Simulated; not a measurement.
# Ru4Zr2, r2SCAN: a self-consistent calculation at fixed positions

Program: an electronic-structure code (development build), plane waves with its own PAW datasets. The cell is a known structure type with other elements put in, at an estimated volume. It was generated, and needn't be a real material.

## Input

Lengths are in Å, energies in eV and positions fractional. Keys for the starting density, mixing and convergence are left out.

```yaml
crystal:
  lattice:
    - [0.0, 3.544639, 3.544639]
    - [3.544639, 0.0, 3.544639]
    - [3.544639, 3.544639, 0.0]
  atoms:
    - { symbol: Ru, position: [0.625, 0.625, 0.625] }
    - { symbol: Ru, position: [0.125, 0.625, 0.625] }
    - { symbol: Ru, position: [0.625, 0.625, 0.125] }
    - { symbol: Ru, position: [0.625, 0.125, 0.625] }
    - { symbol: Zr, position: [0.0, 0.0, 0.0] }
    - { symbol: Zr, position: [0.25, 0.25, 0.25] }
kpoints:
  mp_grid: { grid: [5, 5, 5], shift: [0.0, 0.0, 0.0] }
magnetization:
  spin_polarized: false
scf:
  occupations: { method: fermi_dirac }
  lower_state_search: "off"
hamiltonian:
  pseudopotentials: { kind: paw }
  xc: r2scan
basis:
  ecutwfc: 500
```

## Result

- Free energy: -31954.4524 eV per cell, -5325.7421 eV per atom (its zero depends on the PAW datasets)
- Energy extrapolated to zero smearing: -31954.3529 eV per cell
- Valence electrons: 88
- k-points at the start of the run: 10
- Spin: not polarised

Electrons near each atom are the smooth valence density's integral over a sphere (radii in Å: Ru 1.40, Zr 1.40). The spheres may overlap, only waves up to 11 Å⁻¹ are summed, and the values aren't ionic charges.

| Atom | Electrons |
|---|---|
| Ru 1 | 15.77 |
| Ru 2 | 15.77 |
| Ru 3 | 15.77 |
| Ru 4 | 15.77 |
| Zr 5 | 10.22 |
| Zr 6 | 10.22 |

Long-wave Fourier components of the smooth valence density, as the integral over the cell of the density times exp(-iG·r), in electrons:

| h k l | d, Å | Re | Im |
|---|---|---|---|
| 0 0 1 | 4.093 | -9.10 | 9.10 |
| 0 1 0 | 4.093 | -9.10 | 9.10 |
| 1 0 0 | 4.093 | -9.10 | 9.10 |
| 1 1 1 | 4.093 | -9.10 | -9.10 |
| 1 2 1 | 2.506 | 9.19 | 0.00 |
| 2 1 1 | 2.506 | 9.19 | 0.00 |
| 0 1 -1 | 2.506 | 9.19 | 0.00 |
| 1 0 -1 | 2.506 | 9.19 | 0.00 |
| 1 1 2 | 2.506 | 9.19 | 0.00 |
| 1 -1 0 | 2.506 | 9.19 | 0.00 |
| 0 1 2 | 2.138 | 12.7 | 12.7 |
| 0 2 1 | 2.138 | 12.7 | 12.7 |
| 1 0 2 | 2.138 | 12.7 | 12.7 |
| 1 1 -1 | 2.138 | 12.7 | -12.7 |

This state isn't known to be the ground state.
